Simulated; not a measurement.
# As4H12, LDA: a self-consistent calculation at fixed positions

Program: an electronic-structure code (development build), plane waves with its own PAW datasets. The cell is a slab in vacuum. It was generated, and needn't be a real material.

## Input

Lengths are in Å, energies in eV and positions fractional. Keys for the starting density, mixing and convergence are left out.

```yaml
crystal:
  lattice:
    - [6.483072, 0.0, 0.0]
    - [-0.111666, -9.104785, 0.0]
    - [0.0, 0.0, 20.77263997]
  atoms:
    - { symbol: As, position: [0.256931, 0.197781, 0.41260873] }
    - { symbol: As, position: [0.762399, 0.952853, 0.51722811] }
    - { symbol: As, position: [0.755153, 0.460113, 0.51474362] }
    - { symbol: As, position: [0.25316, 0.708739, 0.41035304] }
    - { symbol: H, position: [0.505734, 0.797365, 0.56067766] }
    - { symbol: H, position: [0.687556, 0.9632, 0.41864523] }
    - { symbol: H, position: [0.502227, 0.616783, 0.48409764] }
    - { symbol: H, position: [0.314164, 0.95382, 0.411784] }
    - { symbol: H, position: [0.190032, 0.944587, 0.41141835] }
    - { symbol: H, position: [0.001053, 0.106033, 0.55846317] }
    - { symbol: H, position: [0.805527, 0.946458, 0.40919209] }
    - { symbol: H, position: [0.011868, 0.283772, 0.47747404] }
    - { symbol: H, position: [0.500714, 0.849683, 0.59080791] }
    - { symbol: H, position: [0.004356, 0.36017, 0.44750785] }
    - { symbol: H, position: [0.492692, 0.544175, 0.4524658] }
    - { symbol: H, position: [0.002214, 0.044462, 0.58391946] }
kpoints:
  mp_grid: { grid: [3, 2, 1], shift: [0.5, 0.5, 0.0] }
magnetization:
  spin_polarized: false
scf:
  occupations: { method: fermi_dirac }
  lower_state_search: "off"
hamiltonian:
  pseudopotentials: { kind: paw }
  xc: lda
efield:
  axis: 3
  dipole_correction: true
  amplitude: 0.073
basis:
  ecutwfc: 420
```

## Result

- Free energy: -19265.4000 eV per cell, -1204.0875 eV per atom (its zero depends on the PAW datasets)
- Energy extrapolated to zero smearing: -19265.1869 eV per cell
- Valence electrons: 72
- k-points at the start of the run: 3
- Spin: not polarised

Electrons near each atom are the smooth valence density's integral over a sphere (radii in Å: As 1.40, H 0.66). The spheres may overlap, only waves up to 11 Å⁻¹ are summed, and the values aren't ionic charges.

| Atom | Electrons |
|---|---|
| As 1 | 13.54 |
| As 2 | 13.50 |
| As 3 | 13.51 |
| As 4 | 13.54 |
| H 5 | 0.73 |
| H 6 | 0.71 |
| H 7 | 0.60 |
| H 8 | 0.69 |
| H 9 | 0.69 |
| H 10 | 0.73 |
| H 11 | 0.69 |
| H 12 | 0.60 |
| H 13 | 0.73 |
| H 14 | 0.59 |
| H 15 | 0.60 |
| H 16 | 0.75 |

Long-wave Fourier components of the smooth valence density, as its integral over the cell times exp(-iG·r), in electrons:

| h k l | d, Å | Re | Im |
|---|---|---|---|
| 0 0 1 | 20.773 | -65.5 | -13.9 |
| 0 0 2 | 10.386 | 48.3 | 22.1 |
| 0 1 0 | 9.105 | 4.25 | 2.06 |
| 0 1 1 | 8.339 | -3.28 | -2.10 |
| 0 1 -1 | 8.339 | -3.56 | -1.22 |
| 0 0 3 | 6.924 | -26.7 | -21.3 |
| 0 1 2 | 6.847 | 1.18 | 1.18 |
| 0 1 -2 | 6.847 | 1.26 | 0.10 |
| 1 0 0 | 6.483 | 0.57 | -0.20 |
| 1 0 1 | 6.188 | -17.5 | -3.25 |
| 1 0 -1 | 6.188 | 16.2 | -4.21 |
| 0 1 3 | 5.511 | 1.17 | 0.41 |
| 0 1 -3 | 5.511 | 1.96 | 0.64 |
| 1 0 2 | 5.499 | 29.5 | 13.0 |

This state isn't known to be the ground state.
